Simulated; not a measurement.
# Li4In4S8, PBE: a self-consistent calculation at fixed positions

Program: an electronic-structure code (development build), plane waves with its own PAW datasets. The cell is a slab in vacuum. It was generated, and needn't be a real material.

## Input

Lengths are in Å, energies in eV and positions fractional. Keys for the starting density, mixing and convergence are left out.

```yaml
crystal:
  lattice:
    - [7.191965, 0.0, 0.0]
    - [-0.054864, -6.404555, 0.0]
    - [0.0, 0.0, 19.494164]
  atoms:
    - { symbol: Li, position: [0.047066, 0.556409, 0.269491] }
    - { symbol: Li, position: [0.566574, 0.56272, 0.152163] }
    - { symbol: Li, position: [0.873712, 0.073752, 0.374497] }
    - { symbol: Li, position: [0.444793, 0.100111, 0.060558] }
    - { symbol: In, position: [0.411848, 0.059962, 0.265169] }
    - { symbol: In, position: [0.911928, 0.037813, 0.149043] }
    - { symbol: In, position: [0.55785, 0.543568, 0.388685] }
    - { symbol: In, position: [0.083707, 0.568001, 0.047245] }
    - { symbol: S, position: [0.568944, 0.156707, 0.145636] }
    - { symbol: S, position: [0.061436, 0.184059, 0.254869] }
    - { symbol: S, position: [0.394157, 0.642801, 0.055557] }
    - { symbol: S, position: [0.899055, 0.651535, 0.369534] }
    - { symbol: S, position: [0.369124, 0.661686, 0.257112] }
    - { symbol: S, position: [0.908034, 0.658768, 0.162514] }
    - { symbol: S, position: [0.572149, 0.166567, 0.377121] }
    - { symbol: S, position: [0.066197, 0.160567, 0.044962] }
kpoints:
  mp_grid: { grid: [3, 3, 1], shift: [0.0, 0.0, 0.0] }
magnetization:
  spin_polarized: false
scf:
  occupations: { method: fermi_dirac }
  lower_state_search: "off"
hamiltonian:
  pseudopotentials: { kind: paw }
  xc: pbe
basis:
  ecutwfc: 420
```

## Result

- Free energy: -30435.3651 eV per cell, -1902.2103 eV per atom (its zero depends on the PAW datasets)
- Energy extrapolated to zero smearing: -30435.3236 eV per cell
- Valence electrons: 112
- k-points at the start of the run: 5
- Spin: not polarised

Electrons near each atom are the smooth valence density's integral over a sphere (radii in Å: Li 1.40, In 1.40, S 1.32). The spheres may overlap, only waves up to 11 Å⁻¹ are summed, and the values aren't ionic charges.

| Atom | Electrons |
|---|---|
| Li 1 | 2.97 |
| Li 2 | 2.74 |
| Li 3 | 2.58 |
| Li 4 | 3.05 |
| In 5 | 11.30 |
| In 6 | 11.50 |
| In 7 | 11.29 |
| In 8 | 11.41 |
| S 9 | 5.37 |
| S 10 | 5.27 |
| S 11 | 5.30 |
| S 12 | 5.16 |
| S 13 | 5.17 |
| S 14 | 5.29 |
| S 15 | 5.31 |
| S 16 | 5.24 |

Long-wave Fourier components of the smooth valence density, as its integral over the cell times exp(-iG·r), in electrons:

| h k l | d, Å | Re | Im |
|---|---|---|---|
| 0 0 1 | 19.494 | 20.0 | -77.1 |
| 0 0 2 | 9.747 | -11.5 | -10.2 |
| 1 0 0 | 7.192 | -0.12 | -1.18 |
| 1 0 1 | 6.747 | 20.7 | -7.82 |
| 1 0 -1 | 6.747 | 17.9 | -15.4 |
| 0 0 3 | 6.498 | 11.3 | -21.1 |
| 0 1 0 | 6.405 | -1.58 | -0.61 |
| 0 1 1 | 6.085 | 0.89 | -5.38 |
| 0 1 -1 | 6.085 | 5.69 | 5.87 |
| 1 0 2 | 5.787 | 2.66 | -20.1 |
| 1 0 -2 | 5.787 | 12.4 | 18.6 |
| 0 1 2 | 5.353 | -18.0 | -5.25 |
| 0 1 -2 | 5.353 | -15.5 | 15.5 |
| 0 0 4 | 4.873 | -10.7 | -10.4 |

This state isn't known to be the ground state.
